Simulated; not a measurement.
# Cs4F8O2Sb2, r2SCAN: a self-consistent calculation at fixed positions

Program: an electronic-structure code (development build), plane waves with its own PAW datasets. The cell is a known structure type with other elements put in, at an estimated volume, with no exact symmetry. It was generated, and needn't be a real material.

## Input

Lengths are in Å, energies in eV and positions fractional. Keys for the starting density, mixing and convergence are left out.

```yaml
crystal:
  lattice:
    - [6.45647147, -0.06434001, -0.04389415]
    - [3.29858357, -7.57056847, -0.0293548]
    - [0.04701476, -0.00725627, -7.01777133]
  atoms:
    - { symbol: Cs, position: [0.557285, 0.879374, 0.786593] }
    - { symbol: Cs, position: [0.419713, 0.141436, 0.241739] }
    - { symbol: F, position: [0.109402, 0.210802, 0.981016] }
    - { symbol: F, position: [0.901814, 0.789045, 0.457658] }
    - { symbol: F, position: [0.31052, 0.799315, 0.061271] }
    - { symbol: F, position: [0.662794, 0.232609, 0.556301] }
    - { symbol: F, position: [0.882596, 0.791394, 0.072822] }
    - { symbol: F, position: [0.142147, 0.252404, 0.586097] }
    - { symbol: F, position: [0.695413, 0.190697, 0.971221] }
    - { symbol: F, position: [0.329676, 0.76052, 0.416557] }
    - { symbol: Cs, position: [0.22817, 0.508805, 0.733949] }
    - { symbol: Cs, position: [0.775853, 0.479502, 0.302153] }
    - { symbol: O, position: [0.756688, 0.44673, 0.757989] }
    - { symbol: O, position: [0.222846, 0.561236, 0.259501] }
    - { symbol: Sb, position: [0.892679, 0.19495, 0.750235] }
    - { symbol: Sb, position: [0.080954, 0.78146, 0.235767] }
kpoints:
  mp_grid: { grid: [3, 3, 3], shift: [0.0, 0.0, 0.5] }
magnetization:
  spin_polarized: false
scf:
  occupations: { method: fermi_dirac }
  lower_state_search: "off"
hamiltonian:
  pseudopotentials: { kind: paw }
  xc: r2scan
basis:
  ecutwfc: 500
```

## Result

- Free energy: -43363.7398 eV per cell, -2710.2337 eV per atom (its zero depends on the PAW datasets)
- Energy extrapolated to zero smearing: -43363.6261 eV per cell
- Valence electrons: 134
- k-points at the start of the run: 14
- Spin: not polarised

Electrons near each atom are the smooth valence density's integral over a sphere (radii in Å: Cs 1.40, F 0.96, O 0.95, Sb 1.40). The spheres may overlap, only waves up to 11 Å⁻¹ are summed, and the values aren't ionic charges.

| Atom | Electrons |
|---|---|
| Cs 1 | 6.70 |
| Cs 2 | 6.72 |
| F 3 | 6.72 |
| F 4 | 6.77 |
| F 5 | 6.75 |
| F 6 | 6.78 |
| F 7 | 6.91 |
| F 8 | 6.74 |
| F 9 | 6.76 |
| F 10 | 6.73 |
| Cs 11 | 6.70 |
| Cs 12 | 6.69 |
| O 13 | 5.65 |
| O 14 | 5.92 |
| Sb 15 | 13.51 |
| Sb 16 | 15.00 |

Long-wave Fourier components of the smooth valence density, as its integral over the cell times exp(-iG·r), in electrons:

| h k l | d, Å | Re | Im |
|---|---|---|---|
| 0 1 0 | 7.537 | 1.98 | -0.77 |
| 0 0 1 | 7.017 | 1.23 | -2.42 |
| 1 1 0 | 5.976 | 16.3 | 5.40 |
| 1 0 0 | 5.893 | 20.2 | -0.45 |
| 0 1 1 | 5.141 | 43.2 | 1.26 |
| 0 1 -1 | 5.131 | -25.9 | 0.04 |
| 1 1 1 | 4.580 | 20.6 | -2.60 |
| 1 0 1 | 4.539 | -18.4 | -1.67 |
| 1 1 -1 | 4.520 | -19.5 | -2.30 |
| 1 0 -1 | 4.487 | 20.8 | 1.56 |
| 1 2 0 | 4.003 | -21.5 | 3.05 |
| 1 -1 0 | 3.929 | -20.1 | 0.31 |
| 0 2 0 | 3.769 | -44.5 | -0.49 |
| 0 0 2 | 3.509 | -9.17 | -3.94 |

This state isn't known to be the ground state.
